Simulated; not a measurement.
# Cl6K2MnC, r2SCAN: a self-consistent calculation at fixed positions

Program: an electronic-structure code (development build), plane waves with its own PAW datasets. The cell is a crystal's, with a point defect. It was generated, and needn't be a real material.

## Input

Lengths are in Å, energies in eV and positions fractional. Keys for the starting density, mixing and convergence are left out.

```yaml
crystal:
  lattice:
    - [0.055542, 4.827151, 4.978122]
    - [4.912326, 0.049707, 4.983957]
    - [4.993962, 4.914621, -0.031929]
  atoms:
    - { symbol: Cl, position: [0.744193, 0.236366, 0.259408] }
    - { symbol: Cl, position: [0.248576, 0.774026, 0.228501] }
    - { symbol: Cl, position: [0.231363, 0.773885, 0.767063] }
    - { symbol: Cl, position: [0.763276, 0.209637, 0.753079] }
    - { symbol: Cl, position: [0.266913, 0.262848, 0.77268] }
    - { symbol: Cl, position: [0.745252, 0.787444, 0.201418] }
    - { symbol: K, position: [0.226845, 0.270221, 0.249507] }
    - { symbol: K, position: [0.713052, 0.769558, 0.75969] }
    - { symbol: Mn, position: [0.995252, 0.034187, 0.987132], spin: 4.5 }
    - { symbol: C, position: [0.488035, 0.453609, 0.59411] }
kpoints:
  mp_grid: { grid: [3, 3, 3], shift: [0.0, 0.0, 0.0] }
magnetization:
  spin_polarized: true
scf:
  occupations: { method: fermi_dirac, width: 0.1269 }
hamiltonian:
  pseudopotentials: { kind: paw }
  xc: r2scan
basis:
  ecutwfc: 500
```

## Result

- Free energy: -13751.0349 eV per cell, -1375.1035 eV per atom (its zero depends on the PAW datasets)
- Energy extrapolated to zero smearing: -13751.0126 eV per cell
- Valence electrons: 79
- k-points at the start of the run: 14
- Spin: collinear
- Total spin moment of the cell: about 5.0 μB

Electrons near each atom are the smooth valence density's integral over a sphere (radii in Å: Cl 1.28, K 1.40, Mn 1.40, C 1.06). The spheres may overlap, only waves up to 11 Å⁻¹ are summed, and the values aren't ionic charges. The spin moments are the program's own, from other spheres that don't overlap.

| Atom | Electrons | Spin moment, μB |
|---|---|---|
| Cl 1 | 6.24 | 0.02 |
| Cl 2 | 6.24 | 0.02 |
| Cl 3 | 6.22 | -0.02 |
| Cl 4 | 6.27 | 0.00 |
| Cl 5 | 6.24 | 0.00 |
| Cl 6 | 6.23 | 0.03 |
| K 7 | 7.79 | 0.00 |
| K 8 | 7.79 | 0.00 |
| Mn 9 | 14.22 | 3.96 |
| C 10 | 3.02 | 0.40 |

Long-wave Fourier components of the smooth valence density, as its integral over the cell times exp(-iG·r), in electrons:

| h k l | d, Å | Re | Im |
|---|---|---|---|
| 0 0 1 | 5.761 | 14.7 | 2.65 |
| 1 1 1 | 5.712 | 7.86 | -0.47 |
| 0 1 0 | 5.633 | 14.3 | -3.42 |
| 1 0 0 | 5.624 | 9.41 | 0.16 |
| 1 1 0 | 4.997 | 12.6 | 0.63 |
| 0 1 1 | 4.924 | 12.6 | 1.15 |
| 1 0 1 | 4.845 | 12.1 | -2.10 |
| 1 0 -1 | 3.516 | 15.8 | 2.24 |
| 1 1 2 | 3.503 | 15.0 | -2.25 |
| 1 2 1 | 3.498 | 15.9 | -0.56 |
| 0 1 -1 | 3.491 | 15.9 | -0.06 |
| 2 1 1 | 3.465 | 16.3 | 2.57 |
| 1 -1 0 | 3.406 | 15.5 | 6.41 |
| 1 1 -1 | 3.019 | 7.57 | -4.04 |

This state isn't known to be the ground state.
